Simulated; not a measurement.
# Ti2Sm2Ge2, r2SCAN: a self-consistent calculation at fixed positions

Program: an electronic-structure code (development build), plane waves with its own PAW datasets. The cell is strained, with displaced atoms. It was generated, and needn't be a real material.

## Input

Lengths are in Å, energies in eV and positions fractional. Keys for the starting density, mixing and convergence are left out.

```yaml
crystal:
  lattice:
    - [4.127106, 0.047568, 0.093323]
    - [0.047568, 4.267695, -0.011653]
    - [0.177463, -0.02216, 7.760558]
  atoms:
    - { symbol: Ti, position: [0.723838, 0.251503, 0.013551] }
    - { symbol: Ti, position: [0.212791, 0.744382, 0.993631] }
    - { symbol: Sm, position: [0.240799, 0.238824, 0.663739] }
    - { symbol: Sm, position: [0.767374, 0.756126, 0.344847] }
    - { symbol: Ge, position: [0.259911, 0.201271, 0.290318] }
    - { symbol: Ge, position: [0.753322, 0.768648, 0.701717] }
kpoints:
  mp_grid: { grid: [5, 4, 3], shift: [0.0, 0.0, 0.0] }
magnetization:
  spin_polarized: false
scf:
  occupations: { method: fermi_dirac }
  lower_state_search: standard
hamiltonian:
  pseudopotentials: { kind: paw }
  xc: r2scan
basis:
  ecutwfc: 500
```

## Result

- Free energy: -30122.9921 eV per cell, -5020.4987 eV per atom (its zero depends on the PAW datasets)
- Energy extrapolated to zero smearing: -30122.7489 eV per cell
- Valence electrons: 84
- k-points at the start of the run: 31
- Spin: not polarised

Electrons near each atom are the smooth valence density's integral over a sphere (radii in Å: Ti 1.40, Sm 1.40, Ge 1.40). The spheres may overlap, only waves up to 11 Å⁻¹ are summed, and the values aren't ionic charges.

| Atom | Electrons |
|---|---|
| Ti 1 | 10.60 |
| Ti 2 | 10.62 |
| Sm 3 | 13.74 |
| Sm 4 | 13.77 |
| Ge 5 | 13.13 |
| Ge 6 | 13.13 |

Long-wave Fourier components of the smooth valence density, as its integral over the cell times exp(-iG·r), in electrons:

| h k l | d, Å | Re | Im |
|---|---|---|---|
| 0 0 1 | 7.755 | -0.70 | -0.26 |
| 0 1 0 | 4.267 | 5.71 | 0.47 |
| 1 0 0 | 4.123 | 2.04 | 0.11 |
| 0 0 2 | 3.877 | -10.7 | -1.26 |
| 0 1 -1 | 3.748 | 1.69 | 0.58 |
| 0 1 1 | 3.728 | -6.14 | -2.79 |
| 1 0 1 | 3.711 | -2.68 | -0.23 |
| 1 0 -1 | 3.574 | 2.32 | -1.53 |
| 1 1 0 | 2.999 | -22.2 | 2.16 |
| 1 -1 0 | 2.932 | 21.6 | -5.85 |
| 1 0 2 | 2.891 | -2.83 | 1.70 |
| 0 1 -2 | 2.879 | 2.76 | 0.51 |
| 0 1 2 | 2.860 | -10.9 | 1.58 |
| 1 1 1 | 2.825 | 25.5 | 2.33 |

This state isn't known to be the ground state.
